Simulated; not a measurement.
# YbGe2Al2, PBE with spin-orbit coupling: a self-consistent calculation at fixed positions

Program: an electronic-structure code (development build), plane waves with its own PAW datasets. The cell is strained, with displaced atoms. It was generated, and needn't be a real material.

## Input

Lengths are in Å, energies in eV and positions fractional. Keys for the starting density, mixing and convergence are left out.

```yaml
crystal:
  lattice:
    - [2.14964, 3.726342, 0.003935]
    - [-2.151233, 3.727262, -0.002618]
    - [0.011064, 0.001284, 7.220907]
  atoms:
    - { symbol: Yb, position: [0.948845, 0.03982, 0.97028] }
    - { symbol: Ge, position: [0.23799, 0.352536, 0.738762] }
    - { symbol: Ge, position: [0.729992, 0.597604, 0.240499] }
    - { symbol: Al, position: [0.331695, 0.402788, 0.420111] }
    - { symbol: Al, position: [0.735405, 0.641248, 0.622639] }
kpoints:
  mp_grid: { grid: [5, 5, 3], shift: [0.5, 0.5, 0.5] }
magnetization:
  noncollinear: true
  spin_orbit: true
scf:
  occupations: { method: fermi_dirac }
hamiltonian:
  pseudopotentials: { kind: paw_fr }
  xc: pbe
basis:
  ecutwfc: 420
```

## Result

- Free energy: -23475.7458 eV per cell, -4695.1492 eV per atom (its zero depends on the PAW datasets)
- Energy extrapolated to zero smearing: -23475.6779 eV per cell
- Valence electrons: 58
- k-points at the start of the run: 38
- Spin: spinor wavefunctions, with every site's spin moment under 0.01 μB

Electrons near each atom are the smooth valence density's integral over a sphere (radii in Å: Yb 1.40, Ge 1.40, Al 1.40). The spheres may overlap, only waves up to 11 Å⁻¹ are summed, and the values aren't ionic charges.

| Atom | Electrons |
|---|---|
| Yb 1 | 21.98 |
| Ge 2 | 13.38 |
| Ge 3 | 12.92 |
| Al 4 | 2.09 |
| Al 5 | 2.34 |

Long-wave Fourier components of the smooth valence density, as its integral over the cell times exp(-iG·r), in electrons:

| h k l | d, Å | Re | Im |
|---|---|---|---|
| 0 0 1 | 7.221 | 17.9 | 4.57 |
| 1 1 0 | 3.727 | 3.19 | -2.16 |
| 0 1 0 | 3.726 | 0.89 | -6.85 |
| 1 0 0 | 3.724 | 16.4 | 5.84 |
| 0 0 2 | 3.610 | -3.98 | 3.68 |
| 0 1 -1 | 3.314 | 2.97 | -8.58 |
| 1 0 1 | 3.314 | 34.9 | 12.1 |
| 1 1 1 | 3.312 | 3.59 | -0.95 |
| 1 1 -1 | 3.311 | 31.8 | 1.01 |
| 0 1 1 | 3.308 | 31.5 | 1.92 |
| 1 0 -1 | 3.306 | -2.32 | 1.46 |
| 0 1 -2 | 2.596 | 24.7 | -8.46 |
| 1 0 2 | 2.596 | 11.9 | 9.49 |
| 1 1 2 | 2.594 | 24.5 | 11.3 |

This state isn't known to be the ground state.
